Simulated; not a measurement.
# Cl2Sc2, a composed functional: a self-consistent calculation at fixed positions

Program: an electronic-structure code (development build), plane waves with its own PAW datasets. The cell is strained, with displaced atoms. It was generated, and needn't be a real material.

## Input

Lengths are in Å, energies in eV and positions fractional. Keys for the starting density, mixing and convergence are left out.

```yaml
crystal:
  lattice:
    - [3.409296, -0.071789, 0.039776]
    - [-1.766819, 3.033601, -0.117186]
    - [-1.623402, 0.747111, 8.775194]
  atoms:
    - { symbol: Cl, position: [0.383756, 0.603749, 0.155286] }
    - { symbol: Cl, position: [0.583025, 0.379909, 0.832059] }
    - { symbol: Sc, position: [0.233428, 0.781706, 0.641279] }
    - { symbol: Sc, position: [0.830222, 0.224215, 0.349523] }
kpoints:
  mp_grid: { grid: [6, 6, 2], shift: [0.0, 0.5, 0.0] }
magnetization:
  spin_polarized: false
scf:
  occupations: { method: fermi_dirac, width: 0.041 }
  lower_state_search: "off"
hamiltonian:
  pseudopotentials: { kind: paw }
  xc: { exchange: { pbe: 0.57, rpw86: 0.43 }, correlation: lda }
basis:
  ecutwfc: 420
```

## Result

- Free energy: -6547.1508 eV per cell, -1636.7877 eV per atom (its zero depends on the PAW datasets)
- Energy extrapolated to zero smearing: -6547.1264 eV per cell
- Valence electrons: 36
- k-points at the start of the run: 36
- Spin: not polarised

Electrons near each atom are the smooth valence density's integral over a sphere (radii in Å: Cl 1.28, Sc 1.40). The spheres may overlap, only waves up to 11 Å⁻¹ are summed, and the values aren't ionic charges.

| Atom | Electrons |
|---|---|
| Cl 1 | 6.30 |
| Cl 2 | 6.31 |
| Sc 3 | 9.52 |
| Sc 4 | 9.52 |

Long-wave Fourier components of the smooth valence density, as its integral over the cell times exp(-iG·r), in electrons:

| h k l | d, Å | Re | Im |
|---|---|---|---|
| 0 0 1 | 8.812 | -5.51 | -0.09 |
| 0 0 2 | 4.406 | -8.49 | -0.60 |
| 0 1 0 | 2.994 | -3.07 | -0.32 |
| 1 -1 -1 | 2.977 | -2.85 | -0.50 |
| 1 -1 0 | 2.971 | -9.23 | 2.09 |
| 0 0 3 | 2.937 | 4.47 | 0.16 |
| 1 0 0 | 2.888 | -1.82 | -1.30 |
| 0 1 1 | 2.878 | -9.84 | -0.02 |
| 1 0 -1 | 2.850 | -10.6 | 2.61 |
| 0 1 -1 | 2.793 | 1.84 | -0.46 |
| 1 -1 -2 | 2.690 | 1.75 | -1.73 |
| 1 -1 1 | 2.678 | 15.9 | -1.04 |
| 1 0 1 | 2.650 | 1.11 | -1.92 |
| 1 0 -2 | 2.563 | 13.8 | -2.20 |

This state isn't known to be the ground state.
